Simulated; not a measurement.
# HfSi, PBEsol: a self-consistent calculation at fixed positions

Program: an electronic-structure code (development build), plane waves with its own PAW datasets. The cell is a known structure type with other elements put in, at an estimated volume, with no exact symmetry. It was generated, and needn't be a real material.

## Input

Lengths are in Å, energies in eV and positions fractional. Keys for the starting density, mixing and convergence are left out.

```yaml
crystal:
  lattice:
    - [-0.00200985, 2.54953713, 2.5511247]
    - [2.54969648, -0.0012081, 2.55032295]
    - [2.55015363, 2.54919253, -0.00166525]
  atoms:
    - { symbol: Hf, position: [0.994499, 0.991578, 0.970203] }
    - { symbol: Si, position: [0.518023, 0.502456, 0.546761] }
kpoints:
  mp_grid: { grid: [6, 6, 6], shift: [0.5, 0.5, 0.5] }
magnetization:
  spin_polarized: false
scf:
  occupations: { method: fermi_dirac }
  lower_state_search: "off"
hamiltonian:
  pseudopotentials: { kind: paw }
  xc: pbesol
basis:
  ecutwfc: 420
```

## Result

- Free energy: -16219.6492 eV per cell, -8109.8246 eV per atom (its zero depends on the PAW datasets)
- Energy extrapolated to zero smearing: -16219.6432 eV per cell
- Valence electrons: 30
- k-points at the start of the run: 108
- Spin: not polarised

Electrons near each atom are the smooth valence density's integral over a sphere (radii in Å: Hf 1.40, Si 1.40). The spheres may overlap, only waves up to 11 Å⁻¹ are summed, and the values aren't ionic charges.

| Atom | Electrons |
|---|---|
| Hf 1 | 24.44 |
| Si 2 | 4.08 |

Long-wave Fourier components of the smooth valence density, as its integral over the cell times exp(-iG·r), in electrons:

| h k l | d, Å | Re | Im |
|---|---|---|---|
| 1 0 0 | 2.947 | 16.1 | 0.73 |
| 0 0 1 | 2.946 | 15.9 | 3.56 |
| 0 1 0 | 2.945 | 16.1 | 0.93 |
| 1 1 1 | 2.944 | 15.6 | 5.18 |
| 1 1 0 | 2.552 | 16.0 | 1.25 |
| 0 1 1 | 2.551 | 15.5 | 3.44 |
| 1 0 1 | 2.550 | 15.6 | 3.10 |
| 1 0 -1 | 1.805 | 10.4 | -1.62 |
| 1 -1 0 | 1.804 | 10.5 | -0.18 |
| 0 1 -1 | 1.804 | 10.4 | -1.44 |
| 2 1 1 | 1.803 | 10.0 | 3.25 |
| 1 2 1 | 1.803 | 9.96 | 3.43 |
| 1 1 2 | 1.803 | 9.42 | 4.75 |
| 1 1 -1 | 1.539 | 8.41 | -0.83 |

This state isn't known to be the ground state.
